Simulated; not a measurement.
# Cr4Pb4, LDA: a self-consistent calculation at fixed positions

Program: an electronic-structure code (development build), plane waves with its own PAW datasets. The cell is a known structure type with other elements put in, at an estimated volume. It was generated, and needn't be a real material.

## Input

Lengths are in Å, energies in eV and positions fractional. Keys for the starting density, mixing and convergence are left out.

```yaml
crystal:
  lattice:
    - [2.07769, 3.598666, 0.0]
    - [-2.07769, 3.598666, 5.914169]
    - [4.15538, 0.0, 5.914169]
  atoms:
    - { symbol: Cr, position: [0.0, 0.0, 0.0], spin: 3, spin_axis: [1.0, 0.0, 0.0] }
    - { symbol: Cr, position: [0.5, 0.5, 0.5], spin: 3, spin_axis: [-0.5, 0.86602, 0.0] }
    - { symbol: Cr, position: [0.25, 0.75, 0.75], spin: 3, spin_axis: [-0.49999, -0.86603, 0.0] }
    - { symbol: Cr, position: [0.75, 0.25, 0.25], spin: 3, spin_axis: [1.0, 1.0e-05, 0.0] }
    - { symbol: Pb, position: [0.375, 0.29167, 0.95833] }
    - { symbol: Pb, position: [0.875, 0.79167, 0.45833] }
    - { symbol: Pb, position: [0.124995, 0.208335, 0.541665] }
    - { symbol: Pb, position: [0.624995, 0.708335, 0.041665] }
kpoints:
  mp_grid: { grid: [5, 3, 3], shift: [0.5, 0.0, 0.0] }
magnetization:
  noncollinear: true
  spin_orbit: false
scf:
  occupations: { method: gaussian, width: 0.1591 }
hamiltonian:
  pseudopotentials: { kind: paw }
  xc: lda
basis:
  ecutwfc: 420
```

## Result

- Free energy: -59695.0361 eV per cell, -7461.8795 eV per atom (its zero depends on the PAW datasets)
- Energy extrapolated to zero smearing: -59694.9852 eV per cell
- Valence electrons: 112
- k-points at the start of the run: 23
- Spin: spinor wavefunctions
- Total spin moment of the cell: about (0.0, 0.0, 0.0) μB

Electrons near each atom are the smooth valence density's integral over a sphere (radii in Å: Cr 1.40, Pb 1.40). The spheres may overlap, only waves up to 11 Å⁻¹ are summed, and the values aren't ionic charges. The spin moments are the program's own, under a smooth weight round each atom that overlaps its neighbours', so an atom can show some of a neighbour's spin and they needn't add up to the total.

| Atom | Electrons | Spin moment (x, y, z), μB |
|---|---|---|
| Cr 1 | 13.15 | -0.05, 2.82, 0.00 |
| Cr 2 | 13.15 | -0.05, 2.82, 0.00 |
| Cr 3 | 13.15 | 0.05, -2.82, 0.00 |
| Cr 4 | 13.15 | 0.05, -2.82, 0.00 |
| Pb 5 | 12.21 | 0.00, 0.00, 0.00 |
| Pb 6 | 12.21 | 0.00, 0.00, 0.00 |
| Pb 7 | 12.21 | 0.00, 0.00, 0.00 |
| Pb 8 | 12.21 | 0.00, 0.00, 0.00 |

Long-wave Fourier components of the smooth valence density, as its integral over the cell times exp(-iG·r), in electrons:

| h k l | d, Å | Re | Im |
|---|---|---|---|
| 1 1 0 | 3.599 | 24.0 | 0.00 |
| 1 0 1 | 3.599 | 24.0 | 0.00 |
| 0 1 -1 | 3.599 | 24.0 | 0.00 |
| 1 0 -1 | 3.074 | -26.5 | 0.00 |
| 1 2 1 | 3.074 | 26.5 | 0.00 |
| 1 -1 0 | 3.074 | 26.5 | 0.00 |
| 1 1 2 | 3.074 | -26.5 | 0.00 |
| 0 2 0 | 3.074 | -26.5 | 0.00 |
| 0 0 2 | 3.074 | 26.5 | 0.00 |
| 0 2 2 | 2.957 | 7.38 | 0.00 |
| 1 3 2 | 2.285 | 40.7 | 0.00 |
| 1 -2 -1 | 2.285 | 40.7 | 0.00 |
| 1 -1 -2 | 2.285 | 40.7 | 0.00 |
| 1 2 3 | 2.285 | 40.7 | 0.00 |

This state isn't known to be the ground state.
